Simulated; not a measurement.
# SmBi, r2SCAN: a self-consistent calculation at fixed positions

Program: an electronic-structure code (development build), plane waves with its own PAW datasets. The cell is a known structure type with other elements put in, at an estimated volume. It was generated, and needn't be a real material.

## Input

Lengths are in Å, energies in eV and positions fractional. Keys for the starting density, mixing and convergence are left out.

```yaml
crystal:
  lattice:
    - [0.0, 3.161775, 3.161775]
    - [3.161775, 0.0, 3.161775]
    - [3.161775, 3.161775, 0.0]
  atoms:
    - { symbol: Sm, position: [0.0, 0.0, 0.0] }
    - { symbol: Bi, position: [0.5, 0.5, 0.5] }
kpoints:
  mp_grid: { grid: [5, 5, 5], shift: [0.0, 0.0, 0.0] }
magnetization:
  spin_polarized: false
scf:
  occupations: { method: fermi_dirac }
  lower_state_search: standard
hamiltonian:
  pseudopotentials: { kind: paw }
  xc: r2scan
basis:
  ecutwfc: 500
```

## Result

- Free energy: -20666.2630 eV per cell, -10333.1315 eV per atom (its zero depends on the PAW datasets)
- Energy extrapolated to zero smearing: -20666.1791 eV per cell
- Valence electrons: 31
- k-points at the start of the run: 63 (the crystal's symmetry wasn't imposed)
- Spin: not polarised

Electrons near each atom are the smooth valence density's integral over a sphere (radii in Å: Sm 1.40, Bi 1.40). The spheres may overlap, only waves up to 11 Å⁻¹ are summed, and the values aren't ionic charges.

| Atom | Electrons |
|---|---|
| Sm 1 | 13.67 |
| Bi 2 | 13.11 |

Long-wave Fourier components of the smooth valence density, as its integral over the cell times exp(-iG·r), in electrons:

| h k l | d, Å | Re | Im |
|---|---|---|---|
| 0 1 0 | 3.651 | 0.60 | 0.00 |
| 1 0 0 | 3.651 | 0.58 | 0.00 |
| 0 0 1 | 3.651 | 0.58 | 0.00 |
| 1 1 1 | 3.651 | 0.58 | 0.00 |
| 0 1 1 | 3.162 | 17.5 | 0.00 |
| 1 0 1 | 3.162 | 17.5 | 0.00 |
| 1 1 0 | 3.162 | 17.5 | 0.00 |
| 1 -1 0 | 2.236 | 11.4 | 0.00 |
| 0 1 -1 | 2.236 | 11.4 | 0.00 |
| 1 0 -1 | 2.236 | 11.4 | 0.00 |
| 1 2 1 | 2.236 | 11.4 | 0.00 |
| 2 1 1 | 2.236 | 11.4 | 0.00 |
| 1 1 2 | 2.236 | 11.4 | 0.00 |
| 0 2 1 | 1.907 | 0.83 | 0.00 |

This state isn't known to be the ground state.
